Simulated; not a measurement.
# Pr2Cu2Ga6, PBE: a self-consistent calculation at fixed positions

Program: an electronic-structure code (development build), plane waves with its own PAW datasets. The cell matches entry 4344613 of the Crystallography Open Database, at 1.033 times its volume per atom.

## Input

Lengths are in Å, energies in eV and positions fractional. Keys for the starting density, mixing and convergence are left out.

```yaml
crystal:
  lattice:
    - [-2.12768841, 2.12768841, 5.30203371]
    - [4.25537682, -4.25537682, 10.60406741]
    - [2.12768841, 2.12768841, -5.30203371]
  atoms:
    - { symbol: Pr, position: [0.1486, 0.0743, 0.0], spin: 2.0 }
    - { symbol: Pr, position: [0.1486, 0.5743, 0.0], spin: -2.0 }
    - { symbol: Cu, position: [0.51808, 0.25904, 0.0], spin: 1.0 }
    - { symbol: Cu, position: [0.51808, 0.75904, 0.0], spin: -1.0 }
    - { symbol: Ga, position: [0.89842, 0.19921, 0.5] }
    - { symbol: Ga, position: [0.89842, 0.69921, 0.5] }
    - { symbol: Ga, position: [0.39842, 0.44921, 0.5] }
    - { symbol: Ga, position: [0.39842, 0.94921, 0.5] }
    - { symbol: Ga, position: [0.7444, 0.3722, 0.0] }
    - { symbol: Ga, position: [0.7444, 0.8722, 0.0] }
kpoints:
  mp_grid: { grid: [5, 3, 6], shift: [0.0, 0.0, 0.5] }
magnetization:
  spin_polarized: true
scf:
  occupations: { method: fermi_dirac }
hamiltonian:
  pseudopotentials: { kind: paw }
  xc: pbe
basis:
  ecutwfc: 420
```

## Result

- Free energy: -49822.7591 eV per cell, -4982.2759 eV per atom (its zero depends on the PAW datasets)
- Energy extrapolated to zero smearing: -49822.5387 eV per cell
- Valence electrons: 142
- k-points at the start of the run: 45
- Spin: collinear
- Total spin moment of the cell: about 0.0 μB

Electrons near each atom are the smooth valence density's integral over a sphere (radii in Å: Pr 1.40, Cu 1.40, Ga 1.40). The spheres may overlap, only waves up to 11 Å⁻¹ are summed, and the values aren't ionic charges. The spin moments are the program's own, from other spheres that don't overlap.

| Atom | Electrons | Spin moment, μB |
|---|---|---|
| Pr 1 | 10.39 | 2.15 |
| Pr 2 | 10.39 | -2.15 |
| Cu 3 | 18.72 | 0.00 |
| Cu 4 | 18.72 | 0.00 |
| Ga 5 | 12.07 | 0.00 |
| Ga 6 | 12.07 | 0.00 |
| Ga 7 | 12.08 | 0.00 |
| Ga 8 | 12.08 | 0.00 |
| Ga 9 | 12.24 | 0.00 |
| Ga 10 | 12.24 | 0.00 |

Long-wave Fourier components of the smooth valence density, as its integral over the cell times exp(-iG·r), in electrons:

| h k l | d, Å | Re | Im |
|---|---|---|---|
| 1 2 -1 | 5.302 | 18.6 | 15.6 |
| 1 0 -1 | 3.949 | -23.7 | 12.0 |
| 0 2 -1 | 3.949 | -23.7 | 12.0 |
| 1 0 0 | 3.949 | -23.7 | 12.0 |
| 0 2 0 | 3.949 | -23.7 | 12.0 |
| 0 0 1 | 3.009 | 22.0 | 0.00 |
| 1 -2 0 | 3.009 | 22.0 | 0.00 |
| 2 2 -2 | 2.719 | -33.4 | -11.0 |
| 1 4 -2 | 2.719 | -33.4 | -11.0 |
| 2 2 -1 | 2.719 | -33.4 | -11.0 |
| 1 4 -1 | 2.719 | -33.4 | -11.0 |
| 2 4 -2 | 2.651 | 5.68 | 14.3 |
| 1 2 -2 | 2.617 | -2.63 | -47.9 |
| 2 0 -1 | 2.617 | -2.63 | -47.9 |

This state isn't known to be the ground state. An open f shell has many self-consistent states, and a run often ends in a higher one.
